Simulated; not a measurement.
# Bi2O6Al2, PBE: a self-consistent calculation at fixed positions

Program: an electronic-structure code (development build), plane waves with its own PAW datasets. The cell matches entry 4002369 of the Crystallography Open Database, at 0.980 times its volume per atom.

## Input

Lengths are in Å, energies in eV and positions fractional. Keys for the starting density, mixing and convergence are left out.

```yaml
crystal:
  lattice:
    - [2.669907, 4.624409, 0.0]
    - [-2.669907, 4.624409, 0.0]
    - [0.0, -3.082939, 4.434845]
  atoms:
    - { symbol: Bi, position: [0.0, 0.0, 0.0] }
    - { symbol: Bi, position: [0.5, 0.5, 0.5] }
    - { symbol: O, position: [0.4907, 0.4354, 0.8743] }
    - { symbol: O, position: [0.9482, 0.4907, 0.8743] }
    - { symbol: O, position: [0.4354, 0.9482, 0.8743] }
    - { symbol: O, position: [0.4482, 0.9354, 0.3743] }
    - { symbol: O, position: [0.9354, 0.9907, 0.3743] }
    - { symbol: O, position: [0.9907, 0.4482, 0.3743] }
    - { symbol: Al, position: [0.2222, 0.2222, 0.6666] }
    - { symbol: Al, position: [0.7222, 0.7222, 0.1666] }
kpoints:
  mp_grid: { grid: [4, 4, 4], shift: [0.0, 0.0, 0.0] }
magnetization:
  spin_polarized: false
scf:
  occupations: { method: fermi_dirac }
  lower_state_search: "off"
hamiltonian:
  pseudopotentials: { kind: paw }
  xc: pbe
basis:
  ecutwfc: 420
```

## Result

- Free energy: -29278.1299 eV per cell, -2927.8130 eV per atom (its zero depends on the PAW datasets)
- Energy extrapolated to zero smearing: -29278.1299 eV per cell
- Valence electrons: 72
- k-points at the start of the run: 13
- Spin: not polarised

Electrons near each atom are the smooth valence density's integral over a sphere (radii in Å: Bi 1.40, O 0.95, Al 1.40). The spheres may overlap, only waves up to 11 Å⁻¹ are summed, and the values aren't ionic charges.

| Atom | Electrons |
|---|---|
| Bi 1 | 12.73 |
| Bi 2 | 12.73 |
| O 3 | 5.80 |
| O 4 | 5.80 |
| O 5 | 5.80 |
| O 6 | 5.80 |
| O 7 | 5.80 |
| O 8 | 5.80 |
| Al 9 | 3.92 |
| Al 10 | 3.92 |

Long-wave Fourier components of the smooth valence density, as its integral over the cell times exp(-iG·r), in electrons:

| h k l | d, Å | Re | Im |
|---|---|---|---|
| 1 1 0 | 3.797 | 9.52 | -6.63 |
| 0 1 -1 | 3.797 | 9.52 | 6.63 |
| 1 0 -1 | 3.797 | 9.52 | 6.63 |
| 0 1 1 | 2.700 | 9.44 | -6.12 |
| 1 0 1 | 2.700 | 9.44 | -6.12 |
| 1 1 -2 | 2.700 | 9.44 | 6.12 |
| 1 2 -1 | 2.670 | 5.73 | 0.00 |
| 2 1 -1 | 2.670 | 5.73 | 0.00 |
| 1 -1 0 | 2.670 | 5.73 | 0.00 |
| 1 2 0 | 2.287 | 3.54 | -3.47 |
| 1 2 -2 | 2.287 | -3.54 | -3.47 |
| 2 1 0 | 2.287 | -3.54 | 3.47 |
| 2 1 -2 | 2.287 | 3.54 | 3.47 |
| 1 -1 1 | 2.287 | 3.54 | -3.47 |

This state isn't known to be the ground state.
